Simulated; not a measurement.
# Li4Se8Ga4, r2SCAN: a self-consistent calculation at fixed positions

Program: an electronic-structure code (development build), plane waves with its own PAW datasets. The cell is a known structure type with other elements put in, at an estimated volume, with no exact symmetry. It was generated, and needn't be a real material.

## Input

Lengths are in Å, energies in eV and positions fractional. Keys for the starting density, mixing and convergence are left out.

```yaml
crystal:
  lattice:
    - [6.78297492, -0.02808706, 0.10605902]
    - [-0.0338622, 8.12020178, -0.28781019]
    - [0.10144832, -0.22834014, 6.61219281]
  atoms:
    - { symbol: Li, position: [0.395925, 0.871565, 0.107696] }
    - { symbol: Li, position: [0.589637, 0.118512, 0.622225] }
    - { symbol: Li, position: [0.090884, 0.381923, 0.608364] }
    - { symbol: Li, position: [0.928814, 0.614612, 0.134583] }
    - { symbol: Se, position: [0.907974, 0.637684, 0.50487] }
    - { symbol: Se, position: [0.119947, 0.380039, 0.015063] }
    - { symbol: Se, position: [0.594512, 0.132661, 0.001757] }
    - { symbol: Se, position: [0.401921, 0.853146, 0.494094] }
    - { symbol: Se, position: [0.054015, 0.871551, 0.989446] }
    - { symbol: Se, position: [0.938844, 0.108019, 0.496715] }
    - { symbol: Se, position: [0.435552, 0.381655, 0.460523] }
    - { symbol: Se, position: [0.591899, 0.619666, 0.989264] }
    - { symbol: Ga, position: [0.078622, 0.860065, 0.607108] }
    - { symbol: Ga, position: [0.919206, 0.122987, 0.120067] }
    - { symbol: Ga, position: [0.436478, 0.361344, 0.126207] }
    - { symbol: Ga, position: [0.572734, 0.598626, 0.609588] }
kpoints:
  mp_grid: { grid: [3, 3, 3], shift: [0.5, 0.5, 0.5] }
magnetization:
  spin_polarized: false
scf:
  occupations: { method: fermi_dirac }
  lower_state_search: "off"
hamiltonian:
  pseudopotentials: { kind: paw }
  xc: r2scan
basis:
  ecutwfc: 500
```

## Result

- Free energy: -59821.9241 eV per cell, -3738.8703 eV per atom (its zero depends on the PAW datasets)
- Energy extrapolated to zero smearing: -59821.9241 eV per cell
- Valence electrons: 192
- k-points at the start of the run: 14
- Spin: not polarised

Electrons near each atom are the smooth valence density's integral over a sphere (radii in Å: Li 1.40, Se 1.40, Ga 1.40). The spheres may overlap, only waves up to 11 Å⁻¹ are summed, and the values aren't ionic charges.

| Atom | Electrons |
|---|---|
| Li 1 | 2.79 |
| Li 2 | 2.74 |
| Li 3 | 2.74 |
| Li 4 | 2.97 |
| Se 5 | 15.30 |
| Se 6 | 15.17 |
| Se 7 | 15.26 |
| Se 8 | 15.19 |
| Se 9 | 15.16 |
| Se 10 | 15.15 |
| Se 11 | 15.42 |
| Se 12 | 15.09 |
| Ga 13 | 12.34 |
| Ga 14 | 12.07 |
| Ga 15 | 12.49 |
| Ga 16 | 12.24 |

Long-wave Fourier components of the smooth valence density, as the integral over the cell of the density times exp(-iG·r), in electrons:

| h k l | d, Å | Re | Im |
|---|---|---|---|
| 0 1 0 | 8.105 | -2.90 | 2.32 |
| 1 0 0 | 6.780 | 0.07 | 0.84 |
| 0 0 1 | 6.598 | -1.19 | -5.35 |
| 0 1 -1 | 5.301 | 22.0 | -24.0 |
| 1 -1 0 | 5.218 | 30.0 | -5.19 |
| 1 1 0 | 5.184 | 29.2 | 7.42 |
| 0 1 1 | 4.951 | -20.1 | -21.1 |
| 1 0 1 | 4.802 | -3.17 | 5.31 |
| 1 0 -1 | 4.658 | 1.18 | -0.07 |
| 1 -1 1 | 4.236 | 7.46 | 8.25 |
| 1 1 -1 | 4.119 | -15.5 | 13.7 |
| 0 2 0 | 4.053 | -1.36 | 0.23 |
| 1 1 1 | 4.035 | 3.16 | 14.3 |
| 1 -1 -1 | 3.963 | -8.41 | 11.9 |

This state isn't known to be the ground state.
